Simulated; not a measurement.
# N2Cr2I2, a composed functional: a self-consistent calculation at fixed positions

Program: an electronic-structure code (development build), plane waves with its own PAW datasets. The cell is a known structure type with other elements put in, then strained and with its atoms displaced. It was generated, and needn't be a real material.

## Input

Lengths are in Å, energies in eV and positions fractional. Keys for the starting density, mixing and convergence are left out.

```yaml
crystal:
  lattice:
    - [3.910997, -0.092433, -0.026143]
    - [-0.082442, 3.515351, 0.045665]
    - [-0.059403, 0.116338, 9.065359]
  atoms:
    - { symbol: "N", position: [0.032465, 0.976856, 0.968094] }
    - { symbol: "N", position: [0.500467, 0.512529, 0.024865] }
    - { symbol: Cr, position: [0.019676, 0.528947, 0.077731] }
    - { symbol: Cr, position: [0.49646, 0.976898, 0.918384] }
    - { symbol: I, position: [0.988303, 0.001234, 0.310796] }
    - { symbol: I, position: [0.480166, 0.503431, 0.690312] }
kpoints:
  mp_grid: { grid: [5, 5, 2], shift: [0.0, 0.5, 0.0] }
magnetization:
  spin_polarized: false
scf:
  occupations: { method: methfessel_paxton, width: 0.0106 }
  lower_state_search: "off"
hamiltonian:
  pseudopotentials: { kind: paw }
  xc: { exchange: r2scan, correlation: pbe }
basis:
  ecutwfc: 500
```

## Result

- Free energy: -22589.3900 eV per cell, -3764.8983 eV per atom (its zero depends on the PAW datasets)
- Energy extrapolated to zero smearing: -22589.3900 eV per cell
- Valence electrons: 72
- k-points at the start of the run: 26
- Spin: not polarised

Electrons near each atom are the smooth valence density's integral over a sphere (radii in Å: N 1.02, Cr 1.40, I 1.40). The spheres may overlap, only waves up to 11 Å⁻¹ are summed, and the values aren't ionic charges.

| Atom | Electrons |
|---|---|
| N 1 | 4.95 |
| N 2 | 4.93 |
| Cr 3 | 13.89 |
| Cr 4 | 13.97 |
| I 5 | 15.11 |
| I 6 | 15.12 |

Long-wave Fourier components of the smooth valence density, as its integral over the cell times exp(-iG·r), in electrons:

| h k l | d, Å | Re | Im |
|---|---|---|---|
| 0 0 1 | 9.063 | 20.9 | 0.53 |
| 0 0 2 | 4.531 | 0.91 | 0.79 |
| 1 0 0 | 3.908 | -0.10 | -3.01 |
| 1 0 -1 | 3.604 | -1.97 | 28.0 |
| 1 0 1 | 3.572 | 1.64 | -31.6 |
| 0 1 0 | 3.512 | 0.04 | 4.39 |
| 0 1 1 | 3.303 | -0.41 | -6.14 |
| 0 1 -1 | 3.247 | 0.04 | 13.1 |
| 0 0 3 | 3.021 | 25.6 | 0.25 |
| 1 0 -2 | 2.977 | 2.04 | -1.47 |
| 1 0 2 | 2.941 | -1.56 | -0.55 |
| 0 1 2 | 2.810 | -0.05 | 32.2 |
| 0 1 -2 | 2.742 | -0.68 | -27.3 |
| 1 -1 0 | 2.675 | 6.94 | 1.74 |

This state isn't known to be the ground state.
